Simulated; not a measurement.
# Fe4Ti2Sn2, a composed functional: a self-consistent calculation at fixed positions

Program: an electronic-structure code (development build), plane waves with its own PAW datasets. The cell is strained, with displaced atoms. It was generated, and needn't be a real material.

## Input

Lengths are in Å, energies in eV and positions fractional. Keys for the starting density, mixing and convergence are left out.

```yaml
crystal:
  lattice:
    - [-3.023935, -0.017011, 2.923481]
    - [3.00235, -0.000176, 2.901896]
    - [0.016835, 6.053749, -0.017187]
  atoms:
    - { symbol: Fe, position: [0.974835, 0.510327, 0.257135] }
    - { symbol: Fe, position: [0.464656, 0.004044, 0.774786] }
    - { symbol: Fe, position: [0.003976, 0.587953, 0.759239] }
    - { symbol: Fe, position: [0.501073, 0.982609, 0.234737] }
    - { symbol: Ti, position: [0.999859, 0.997359, 0.490432] }
    - { symbol: Ti, position: [0.46303, 0.475911, 0.979045] }
    - { symbol: Sn, position: [0.999009, 0.02439, 0.017081] }
    - { symbol: Sn, position: [0.518801, 0.508581, 0.477896] }
kpoints:
  mp_grid: { grid: [3, 3, 2], shift: [0, 0, 0] }
magnetization:
  spin_polarized: false
scf:
  occupations: { method: fermi_dirac, width: 0.0157 }
hamiltonian:
  pseudopotentials: { kind: paw }
  xc: { preset: r2scan0, exx: 0.16 }
basis:
  ecutwfc: 500
```

## Result

The hybrid ran on the mesh above. Its free energy and density were then corrected to a 4×4×3 mesh, by adding the change that an r2SCAN run showed between the two meshes.

- Free energy: -35017.9406 eV per cell, -4377.2426 eV per atom (its zero depends on the PAW datasets)
- Valence electrons: 116
- k-points at the start of the run: 10
- Spin: not polarised

Electrons near each atom are the smooth valence density's integral over a sphere (radii in Å: Fe 1.40, Ti 1.40, Sn 1.40). The spheres may overlap, only waves up to 11 Å⁻¹ are summed, and the values aren't ionic charges.

| Atom | Electrons |
|---|---|
| Fe 1 | 16.28 |
| Fe 2 | 16.17 |
| Fe 3 | 16.17 |
| Fe 4 | 16.24 |
| Ti 5 | 11.18 |
| Ti 6 | 11.30 |
| Sn 7 | 12.90 |
| Sn 8 | 12.73 |

Long-wave Fourier components of the smooth valence density, as the integral over the cell of the density times exp(-iG·r), in electrons:

| h k l | d, Å | Re | Im |
|---|---|---|---|
| 0 0 1 | 6.054 | 3.88 | -2.31 |
| 1 0 0 | 4.204 | 0.45 | -1.89 |
| 0 1 0 | 4.173 | 1.95 | 6.86 |
| 1 0 -1 | 3.466 | -6.19 | -2.70 |
| 1 0 1 | 3.440 | 4.81 | -4.11 |
| 0 1 -1 | 3.436 | 9.10 | -3.38 |
| 0 1 1 | 3.435 | 1.15 | -2.24 |
| 0 0 2 | 3.027 | -15.2 | 7.11 |
| 1 -1 0 | 3.013 | -13.1 | -8.68 |
| 1 1 0 | 2.913 | -13.7 | 2.04 |
| 1 -1 -1 | 2.703 | -9.77 | 1.58 |
| 1 -1 1 | 2.692 | 4.07 | 2.04 |
| 1 1 -1 | 2.631 | 3.30 | 1.81 |
| 1 1 1 | 2.619 | -9.52 | 2.97 |

This state isn't known to be the ground state. Spin polarisation was switched off, and a magnetic state may lie much lower.
